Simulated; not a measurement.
# Bi4Pr2Au2Sb4Ru2Pd2, a composed functional +U: a self-consistent calculation at fixed positions

Program: an electronic-structure code (development build), plane waves with its own PAW datasets. The cell is a stack of two films. It was generated, and needn't be a real material.

## Input

Lengths are in Å, energies in eV and positions fractional. Keys for the starting density, mixing and convergence are left out.

```yaml
crystal:
  lattice:
    - [4.397903, -0.07058, -0.034226]
    - [0.07058, -4.436689, 0.066844]
    - [-0.154481, -0.301704, 19.792637]
  atoms:
    - { symbol: Bi, position: [0.220228, 0.200623, 0.09821] }
    - { symbol: Bi, position: [0.630391, 0.718222, 0.303152] }
    - { symbol: Pr, position: [0.683231, 0.702949, 0.076669] }
    - { symbol: Pr, position: [0.131593, 0.185013, 0.326418] }
    - { symbol: Bi, position: [0.168875, 0.691383, 0.471865] }
    - { symbol: Bi, position: [0.70971, 0.199884, 0.449533] }
    - { symbol: Au, position: [0.183247, 0.674071, 0.208734] }
    - { symbol: Au, position: [0.672477, 0.230165, 0.204388] }
    - { symbol: Sb, position: [0.409477, 0.15829, 0.690067] }
    - { symbol: Sb, position: [0.910882, 0.673385, 0.705977] }
    - { symbol: Sb, position: [0.420805, 0.70263, 0.773868] }
    - { symbol: Sb, position: [0.865194, 0.155131, 0.645565] }
    - { symbol: Ru, position: [0.352288, 0.751141, 0.604851] }
    - { symbol: Ru, position: [0.886135, 0.168851, 0.81856] }
    - { symbol: Pd, position: [0.401921, 0.071767, 0.913274] }
    - { symbol: Pd, position: [0.847983, 0.657916, 0.934755] }
kpoints:
  mp_grid: { grid: [4, 4, 1], shift: [0.5, 0.0, 0.5] }
magnetization:
  spin_polarized: false
scf:
  occupations: { method: gaussian, width: 0.0139 }
hamiltonian:
  pseudopotentials: { kind: paw }
  xc:
    exchange: { pbe: { weight: 1.0, kappa: 0.956, mu: 0.1838 } }
    correlation: pbesol
  hubbard:
    projectors: all-electron-ortho-atomic
    sites:
      - { species: Pr, l: f, u_eff: 4.61 }
      - { species: Ru, l: d, u_eff: 3.93 }
basis:
  ecutwfc: 420
```

## Result

- Free energy: -140931.9000 eV per cell, -8808.2438 eV per atom (its zero depends on the PAW datasets)
- Energy extrapolated to zero smearing: -140931.8992 eV per cell
- Valence electrons: 252
- k-points at the start of the run: 8
- Spin: not polarised

Electrons near each atom are the smooth valence density's integral over a sphere (radii in Å: Bi 1.40, Pr 1.40, Au 1.40, Sb 1.40, Ru 1.40, Pd 1.40). The spheres may overlap, only waves up to 11 Å⁻¹ are summed, and the values aren't ionic charges.

| Atom | Electrons |
|---|---|
| Bi 1 | 13.00 |
| Bi 2 | 13.04 |
| Pr 3 | 10.41 |
| Pr 4 | 10.50 |
| Bi 5 | 12.89 |
| Bi 6 | 12.95 |
| Au 7 | 17.90 |
| Au 8 | 17.89 |
| Sb 9 | 13.96 |
| Sb 10 | 13.71 |
| Sb 11 | 13.40 |
| Sb 12 | 13.94 |
| Ru 13 | 15.24 |
| Ru 14 | 14.79 |
| Pd 15 | 16.98 |
| Pd 16 | 17.01 |

Eigenvalues of the Hubbard occupation matrices (for one spin):

- Pr 3 4f: 0.01 0.01 0.01 0.01 0.01 0.03 0.99
- Pr 4 4f: 0.01 0.01 0.01 0.01 0.02 0.03 0.98
- Ru 13 4d: 0.65 0.76 0.81 0.85 0.89
- Ru 14 4d: 0.23 0.79 0.90 0.93 0.95

Long-wave Fourier components of the smooth valence density, as its integral over the cell times exp(-iG·r), in electrons:

| h k l | d, Å | Re | Im |
|---|---|---|---|
| 0 0 1 | 19.784 | 3.58 | 11.7 |
| 0 0 2 | 9.892 | -38.6 | -12.0 |
| 0 0 3 | 6.595 | -0.11 | 11.7 |
| 0 0 4 | 4.946 | -3.75 | 40.9 |
| 0 1 0 | 4.433 | 12.0 | 8.29 |
| 1 0 0 | 4.396 | -5.39 | 4.00 |
| 0 1 1 | 4.355 | -5.12 | 11.6 |
| 1 0 -1 | 4.306 | 0.36 | 6.89 |
| 0 1 -1 | 4.298 | 5.58 | -17.2 |
| 1 0 1 | 4.276 | -4.89 | 8.17 |
| 0 1 2 | 4.093 | 2.34 | 10.0 |
| 1 0 -2 | 4.042 | 17.3 | -5.79 |
| 0 1 -2 | 4.000 | 0.00 | 0.28 |
| 1 0 2 | 3.993 | -11.0 | 0.29 |

This state isn't known to be the ground state.
